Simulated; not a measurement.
# Ca4Cd2As4, HSE06: a self-consistent calculation at fixed positions

Program: an electronic-structure code (development build), plane waves with its own PAW datasets. The cell is strained, with displaced atoms. It was generated, and needn't be a real material.

## Input

Lengths are in Å, energies in eV and positions fractional. Keys for the starting density, mixing and convergence are left out.

```yaml
crystal:
  lattice:
    - [4.256928, 0.00781, -0.007655]
    - [2.11353, -8.115476, 0.00832]
    - [0.012666, 0.010512, -7.00868]
  atoms:
    - { symbol: Ca, position: [0.26754, 0.405099, 0.436522] }
    - { symbol: Ca, position: [0.717543, 0.602779, 0.93915] }
    - { symbol: Ca, position: [0.467864, 0.065872, 0.766408] }
    - { symbol: Ca, position: [0.509951, 0.944262, 0.263082] }
    - { symbol: Cd, position: [0.104213, 0.811418, 0.595844] }
    - { symbol: Cd, position: [0.896121, 0.196628, 0.108754] }
    - { symbol: As, position: [0.076269, 0.869879, 0.985111] }
    - { symbol: As, position: [0.941536, 0.132854, 0.469626] }
    - { symbol: As, position: [0.320982, 0.363936, 0.00206] }
    - { symbol: As, position: [0.696196, 0.637524, 0.49144] }
kpoints:
  mp_grid: { grid: [3, 1, 2], shift: [0, 0, 0] }
magnetization:
  spin_polarized: false
scf:
  occupations: { method: cold, width: 0.184 }
hamiltonian:
  pseudopotentials: { kind: paw }
  xc: hse06
basis:
  ecutwfc: 420
```

## Result

The hybrid ran on the mesh above. Its free energy and density were then corrected to a 5×3×3 mesh, by adding the change that a PBE run showed between the two meshes.

- Free energy: -43225.9025 eV per cell, -4322.5903 eV per atom (its zero depends on the PAW datasets)
- Valence electrons: 140
- k-points at the start of the run: 4
- Spin: not polarised

Electrons near each atom are the smooth valence density's integral over a sphere (radii in Å: Ca 1.40, Cd 1.40, As 1.40). The spheres may overlap, only waves up to 11 Å⁻¹ are summed, and the values aren't ionic charges.

| Atom | Electrons |
|---|---|
| Ca 1 | 8.42 |
| Ca 2 | 8.39 |
| Ca 3 | 8.46 |
| Ca 4 | 8.50 |
| Cd 5 | 18.85 |
| Cd 6 | 18.92 |
| As 7 | 14.19 |
| As 8 | 14.24 |
| As 9 | 14.20 |
| As 10 | 14.18 |

Long-wave Fourier components of the smooth valence density, as its integral over the cell times exp(-iG·r), in electrons:

| h k l | d, Å | Re | Im |
|---|---|---|---|
| 0 1 0 | 8.119 | 16.0 | -0.58 |
| 0 0 1 | 7.009 | -0.45 | -3.62 |
| 0 1 -1 | 5.313 | 18.9 | -18.6 |
| 0 1 1 | 5.298 | -19.8 | -19.0 |
| 1 0 0 | 4.122 | 22.1 | -1.85 |
| 1 1 0 | 4.114 | 18.6 | -2.16 |
| 0 2 0 | 4.060 | -14.8 | 0.43 |
| 1 0 1 | 3.559 | 6.62 | -5.67 |
| 1 1 1 | 3.552 | -8.87 | 4.95 |
| 1 0 -1 | 3.546 | -12.1 | -2.39 |
| 1 1 -1 | 3.544 | 10.9 | 7.07 |
| 0 2 -1 | 3.517 | 1.89 | 16.0 |
| 0 2 1 | 3.508 | -2.24 | 17.4 |
| 0 0 2 | 3.504 | 48.3 | -9.93 |

This state isn't known to be the ground state.
